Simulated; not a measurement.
# K2H2F4, PBE: a self-consistent calculation at fixed positions

Program: an electronic-structure code (development build), plane waves with its own PAW datasets. The cell is strained, with displaced atoms. It was generated, and needn't be a real material.

## Input

Lengths are in Å, energies in eV and positions fractional. Keys for the starting density, mixing and convergence are left out.

```yaml
crystal:
  lattice:
    - [-2.815568, 2.875028, 3.505112]
    - [2.775746, -2.82503, 3.430329]
    - [2.865721, 2.875183, -3.463484]
  atoms:
    - { symbol: K, position: [0.237644, 0.244597, 0.001505] }
    - { symbol: K, position: [0.7263, 0.769604, 0.019084] }
    - { symbol: H, position: [0.513331, 0.985209, 0.481159] }
    - { symbol: H, position: [0.997685, 0.481941, 0.484246] }
    - { symbol: F, position: [0.608052, 0.125868, 0.775442] }
    - { symbol: F, position: [0.121651, 0.346259, 0.466594] }
    - { symbol: F, position: [0.343085, 0.863174, 0.213588] }
    - { symbol: F, position: [0.847446, 0.606674, 0.468018] }
kpoints:
  mp_grid: { grid: [4, 4, 5], shift: [0.0, 0.0, 0.5] }
magnetization:
  spin_polarized: false
scf:
  occupations: { method: fermi_dirac }
  lower_state_search: "off"
hamiltonian:
  pseudopotentials: { kind: paw }
  xc: pbe
basis:
  ecutwfc: 420
```

## Result

- Free energy: -6347.4277 eV per cell, -793.4285 eV per atom (its zero depends on the PAW datasets)
- Energy extrapolated to zero smearing: -6347.4277 eV per cell
- Valence electrons: 48
- k-points at the start of the run: 42
- Spin: not polarised

Electrons near each atom are the smooth valence density's integral over a sphere (radii in Å: K 1.40, H 0.66, F 0.96). The spheres may overlap, only waves up to 11 Å⁻¹ are summed, and the values aren't ionic charges.

| Atom | Electrons |
|---|---|
| K 1 | 7.83 |
| K 2 | 7.84 |
| H 3 | 0.86 |
| H 4 | 1.17 |
| F 5 | 6.74 |
| F 6 | 6.83 |
| F 7 | 6.78 |
| F 8 | 6.80 |

Long-wave Fourier components of the smooth valence density, as its integral over the cell times exp(-iG·r), in electrons:

| h k l | d, Å | Re | Im |
|---|---|---|---|
| 1 0 0 | 4.458 | -0.68 | -0.47 |
| 1 0 -1 | 4.401 | -1.87 | 1.56 |
| 0 1 -1 | 4.394 | 1.55 | -0.53 |
| 0 1 0 | 4.351 | 1.03 | -1.06 |
| 0 0 1 | 4.062 | 1.54 | -3.39 |
| 1 -1 0 | 3.991 | 0.10 | 0.53 |
| 1 1 -1 | 3.467 | 13.3 | 0.72 |
| 1 -1 1 | 2.874 | 7.30 | 0.42 |
| 1 -1 -1 | 2.820 | 6.87 | 2.05 |
| 2 0 -1 | 2.642 | -17.5 | -5.14 |
| 1 1 0 | 2.640 | -18.8 | -3.00 |
| 1 1 -2 | 2.635 | -16.5 | 0.39 |
| 0 2 -1 | 2.594 | -18.9 | -0.16 |
| 1 0 1 | 2.424 | -14.0 | -3.42 |

This state isn't known to be the ground state.
